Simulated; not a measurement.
# IrTi, r2SCAN: a self-consistent calculation at fixed positions

Program: an electronic-structure code (development build), plane waves with its own PAW datasets. The cell is a known structure type with other elements put in, then strained and with its atoms displaced. It was generated, and needn't be a real material.

## Input

Lengths are in Å, energies in eV and positions fractional. Keys for the starting density, mixing and convergence are left out.

```yaml
crystal:
  lattice:
    - [3.10156, 0.0202, 0.073433]
    - [0.0202, 2.977789, 0.048684]
    - [0.073433, 0.048684, 3.120722]
  atoms:
    - { symbol: Ir, position: [0.944617, 0.972631, 0.011742] }
    - { symbol: Ti, position: [0.439771, 0.450526, 0.519445] }
kpoints:
  mp_grid: { grid: [6, 6, 6], shift: [0.0, 0.5, 0.0] }
magnetization:
  spin_polarized: false
scf:
  occupations: { method: fermi_dirac }
  lower_state_search: "off"
hamiltonian:
  pseudopotentials: { kind: paw }
  xc: r2scan
basis:
  ecutwfc: 500
```

## Result

- Free energy: -14454.8139 eV per cell, -7227.4069 eV per atom (its zero depends on the PAW datasets)
- Energy extrapolated to zero smearing: -14454.7849 eV per cell
- Valence electrons: 29
- k-points at the start of the run: 108
- Spin: not polarised

Electrons near each atom are the smooth valence density's integral over a sphere (radii in Å: Ir 1.40, Ti 1.40). The spheres may overlap, only waves up to 11 Å⁻¹ are summed, and the values aren't ionic charges.

| Atom | Electrons |
|---|---|
| Ir 1 | 16.23 |
| Ti 2 | 11.28 |

Long-wave Fourier components of the smooth valence density, as the integral over the cell of the density times exp(-iG·r), in electrons:

| h k l | d, Å | Re | Im |
|---|---|---|---|
| 0 0 1 | 3.117 | 2.87 | 0.16 |
| 1 0 0 | 3.099 | 2.74 | 0.75 |
| 0 1 0 | 2.977 | 2.91 | -0.53 |
| 1 0 1 | 2.251 | 12.0 | 3.26 |
| 0 1 1 | 2.187 | 11.8 | 1.65 |
| 1 1 0 | 2.160 | 9.67 | 6.55 |
| 1 0 -1 | 2.148 | 10.4 | 5.11 |
| 1 -1 0 | 2.134 | 11.4 | 1.46 |
| 0 1 -1 | 2.120 | 10.7 | 3.67 |
| 1 1 1 | 1.823 | 0.68 | -0.24 |
| 1 -1 1 | 1.769 | 0.34 | 0.66 |
| 1 -1 -1 | 1.753 | 0.26 | 0.31 |
| 1 1 -1 | 1.731 | 0.77 | -0.48 |
| 0 0 2 | 1.558 | 6.26 | -1.24 |

This state isn't known to be the ground state.
